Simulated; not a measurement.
# CuCrO2, a composed functional: a self-consistent calculation at fixed positions

Program: an electronic-structure code (development build), plane waves with its own PAW datasets. The cell is a known structure type with other elements put in, then strained and with its atoms displaced. It was generated, and needn't be a real material.

## Input

Lengths are in Å, energies in eV and positions fractional. Keys for the starting density, mixing and convergence are left out.

```yaml
crystal:
  lattice:
    - [0.007185, 2.899192, -0.004032]
    - [2.768515, -1.442708, 0.006922]
    - [1.480404, 0.011684, -5.721911]
  atoms:
    - { symbol: Cu, position: [0.507142, 0.985055, 0.497688], spin: 1.0 }
    - { symbol: Cr, position: [0.002901, 0.987552, 0.994748], spin: 3.0 }
    - { symbol: O, position: [0.405096, 0.809421, 0.857235] }
    - { symbol: O, position: [0.576336, 0.140203, 0.150755] }
kpoints:
  mp_grid: { grid: [7, 7, 3], shift: [0, 0, 0] }
magnetization:
  spin_polarized: true
scf:
  occupations: { method: gaussian, width: 0.1713 }
hamiltonian:
  pseudopotentials: { kind: paw }
  xc: { exchange: pbe, correlation: pbe, exx: { coeff: 0.125 } }
basis:
  ecutwfc: 420
```

## Result

- Free energy: -11136.0399 eV per cell, -2784.0100 eV per atom (its zero depends on the PAW datasets)
- Energy extrapolated to zero smearing: -11136.0399 eV per cell
- Valence electrons: 45
- k-points at the start of the run: 74
- Spin: collinear
- Total spin moment of the cell: about 3.0 μB

Electrons near each atom are the smooth valence density's integral over a sphere (radii in Å: Cu 1.40, Cr 1.40, O 0.95). The spheres may overlap, only waves up to 11 Å⁻¹ are summed, and the values aren't ionic charges. The spin moments are the program's own, from other spheres that don't overlap.

| Atom | Electrons | Spin moment, μB |
|---|---|---|
| Cu 1 | 18.41 | 0.02 |
| Cr 2 | 15.05 | 2.19 |
| O 3 | 5.87 | 0.01 |
| O 4 | 5.84 | 0.01 |

Long-wave Fourier components of the smooth valence density, as its integral over the cell times exp(-iG·r), in electrons:

| h k l | d, Å | Re | Im |
|---|---|---|---|
| 0 0 1 | 5.724 | 1.49 | -0.04 |
| 0 0 2 | 2.862 | 20.9 | 1.12 |
| 0 1 1 | 2.703 | -8.29 | -0.96 |
| 0 1 0 | 2.685 | 26.5 | 2.64 |
| 1 0 0 | 2.555 | -11.9 | 0.04 |
| 1 -1 0 | 2.547 | -12.0 | 1.75 |
| 1 0 1 | 2.446 | 20.3 | -0.30 |
| 1 -1 -1 | 2.434 | 19.7 | -2.93 |
| 0 1 2 | 2.259 | 13.0 | 1.87 |
| 1 0 -1 | 2.235 | 13.4 | -1.66 |
| 1 -1 1 | 2.233 | 13.4 | -1.21 |
| 0 1 -1 | 2.227 | 1.93 | 0.61 |
| 1 0 2 | 2.032 | -0.39 | 0.54 |
| 1 -1 -2 | 2.022 | -0.50 | 0.64 |

This state isn't known to be the ground state.
